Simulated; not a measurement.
# Nb2Cu3Se2O2, PBE: a self-consistent calculation at fixed positions

Program: an electronic-structure code (development build), plane waves with its own PAW datasets. The cell is a known structure type with other elements put in, then strained and with its atoms displaced. It was generated, and needn't be a real material.

## Input

Lengths are in Å, energies in eV and positions fractional. Keys for the starting density, mixing and convergence are left out.

```yaml
crystal:
  lattice:
    - [0.019056, 3.72447, -0.017639]
    - [3.724561, 0.019056, 0.021829]
    - [1.821085, 1.91275, -8.510309]
  atoms:
    - { symbol: Nb, position: [0.608525, 0.58855, 0.813644] }
    - { symbol: Nb, position: [0.401137, 0.411187, 0.183391] }
    - { symbol: Cu, position: [0.006387, 0.98961, 0.997541] }
    - { symbol: Se, position: [0.173306, 0.168016, 0.660952] }
    - { symbol: Se, position: [0.83006, 0.823742, 0.341015] }
    - { symbol: Cu, position: [0.233168, 0.749823, 0.502071] }
    - { symbol: Cu, position: [0.751219, 0.256304, 0.497115] }
    - { symbol: O, position: [0.998525, 0.492325, 0.999098] }
    - { symbol: O, position: [0.499573, 0.995864, 0.001127] }
kpoints:
  mp_grid: { grid: [5, 5, 2], shift: [0.5, 0.0, 0.5] }
magnetization:
  spin_polarized: false
scf:
  occupations: { method: fermi_dirac }
  lower_state_search: "off"
hamiltonian:
  pseudopotentials: { kind: paw }
  xc: pbe
basis:
  ecutwfc: 420
```

## Result

- Free energy: -41048.3761 eV per cell, -4560.9307 eV per atom (its zero depends on the PAW datasets)
- Energy extrapolated to zero smearing: -41048.2366 eV per cell
- Valence electrons: 127
- k-points at the start of the run: 25
- Spin: not polarised

Electrons near each atom are the smooth valence density's integral over a sphere (radii in Å: Nb 1.40, Cu 1.40, Se 1.40, O 0.95). The spheres may overlap, only waves up to 11 Å⁻¹ are summed, and the values aren't ionic charges.

| Atom | Electrons |
|---|---|
| Nb 1 | 11.11 |
| Nb 2 | 11.10 |
| Cu 3 | 19.93 |
| Se 4 | 15.48 |
| Se 5 | 15.51 |
| Cu 6 | 19.22 |
| Cu 7 | 19.22 |
| O 8 | 5.70 |
| O 9 | 5.71 |

Long-wave Fourier components of the smooth valence density, as its integral over the cell times exp(-iG·r), in electrons:

| h k l | d, Å | Re | Im |
|---|---|---|---|
| 0 0 1 | 8.512 | -13.5 | 0.37 |
| 0 0 2 | 4.256 | 36.1 | 0.57 |
| 0 1 0 | 3.647 | 12.6 | 1.22 |
| 1 0 1 | 3.646 | 12.1 | -0.26 |
| 1 0 0 | 3.631 | 16.0 | -0.23 |
| 0 1 1 | 3.629 | 14.4 | 1.19 |
| 0 1 -1 | 3.131 | -4.30 | -0.06 |
| 1 0 2 | 3.127 | -5.29 | 0.54 |
| 1 0 -1 | 3.100 | -6.18 | -0.98 |
| 0 1 2 | 3.097 | -4.43 | 0.95 |
| 0 0 3 | 2.837 | 3.13 | -0.31 |
| 1 1 1 | 2.647 | 9.86 | -0.74 |
| 1 -1 0 | 2.620 | 9.59 | -4.14 |
| 1 1 0 | 2.529 | 25.3 | 0.52 |

This state isn't known to be the ground state.
